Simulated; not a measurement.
# FeRh2Sn, PBE with spin-orbit coupling: a self-consistent calculation at fixed positions

Program: an electronic-structure code (development build), plane waves with its own PAW datasets. The cell is a known structure type with other elements put in, then strained and with its atoms displaced. It was generated, and needn't be a real material.

## Input

Lengths are in Å, energies in eV and positions fractional. Keys for the starting density, mixing and convergence are left out.

```yaml
crystal:
  lattice:
    - [-0.054481, 2.953717, 2.881008]
    - [2.971858, -0.130891, 2.957418]
    - [2.994233, 3.052501, -0.153265]
  atoms:
    - { symbol: Fe, position: [0.552232, 0.424102, 0.466577], spin: 4, spin_axis: [0.69981, 0.71343, -0.03582] }
    - { symbol: Rh, position: [0.211174, 0.217, 0.272553], spin: 1, spin_axis: [0.69981, 0.71343, -0.03582] }
    - { symbol: Rh, position: [0.596673, 0.766918, 0.785231], spin: 1, spin_axis: [0.69981, 0.71343, -0.03582] }
    - { symbol: Sn, position: [0.955176, 0.957378, 0.003432] }
kpoints:
  mp_grid: { grid: [5, 5, 5], shift: [0.5, 0.0, 0.5] }
magnetization:
  noncollinear: true
  spin_orbit: true
scf:
  occupations: { method: fermi_dirac }
hamiltonian:
  pseudopotentials: { kind: paw_fr }
  xc: pbe
basis:
  ecutwfc: 420
```

## Result

- Free energy: -23315.3168 eV per cell, -5828.8292 eV per atom (its zero depends on the PAW datasets)
- Energy extrapolated to zero smearing: -23315.2740 eV per cell
- Valence electrons: 64
- k-points at the start of the run: 125
- Spin: spinor wavefunctions
- Total spin moment of the cell: about (2.1, -1.5, -1.9) μB

Electrons near each atom are the smooth valence density's integral over a sphere (radii in Å: Fe 1.40, Rh 1.40, Sn 1.40). The spheres may overlap, only waves up to 11 Å⁻¹ are summed, and the values aren't ionic charges. The spin moments are the program's own, under a smooth weight round each atom that overlaps its neighbours', so an atom can show some of a neighbour's spin and they needn't add up to the total.

| Atom | Electrons | Spin moment (x, y, z), μB |
|---|---|---|
| Fe 1 | 16.04 | 1.70, -1.22, -1.57 |
| Rh 2 | 16.70 | 0.19, -0.14, -0.17 |
| Rh 3 | 16.85 | 0.13, -0.10, -0.12 |
| Sn 4 | 12.99 | 0.00, 0.00, 0.00 |

Long-wave Fourier components of the smooth valence density, as the integral over the cell of the density times exp(-iG·r), in electrons:

| h k l | d, Å | Re | Im |
|---|---|---|---|
| 0 0 1 | 3.596 | -1.88 | -2.99 |
| 0 1 0 | 3.560 | 1.74 | -3.05 |
| 1 0 0 | 3.444 | -9.82 | 1.69 |
| 1 1 1 | 3.361 | -0.22 | 1.97 |
| 1 0 1 | 3.062 | 0.58 | -7.79 |
| 0 1 1 | 3.009 | -4.19 | 12.1 |
| 1 1 0 | 2.989 | 1.57 | -6.89 |
| 0 1 -1 | 2.225 | 29.7 | 7.70 |
| 1 -1 0 | 2.159 | 23.0 | 0.41 |
| 1 0 -1 | 2.149 | 22.8 | 6.74 |
| 1 1 2 | 2.133 | 26.4 | 11.7 |
| 1 2 1 | 2.093 | 22.1 | 17.6 |
| 2 1 1 | 2.062 | 18.1 | 14.8 |
| 1 -1 1 | 1.881 | -6.92 | 2.38 |

This state isn't known to be the ground state.
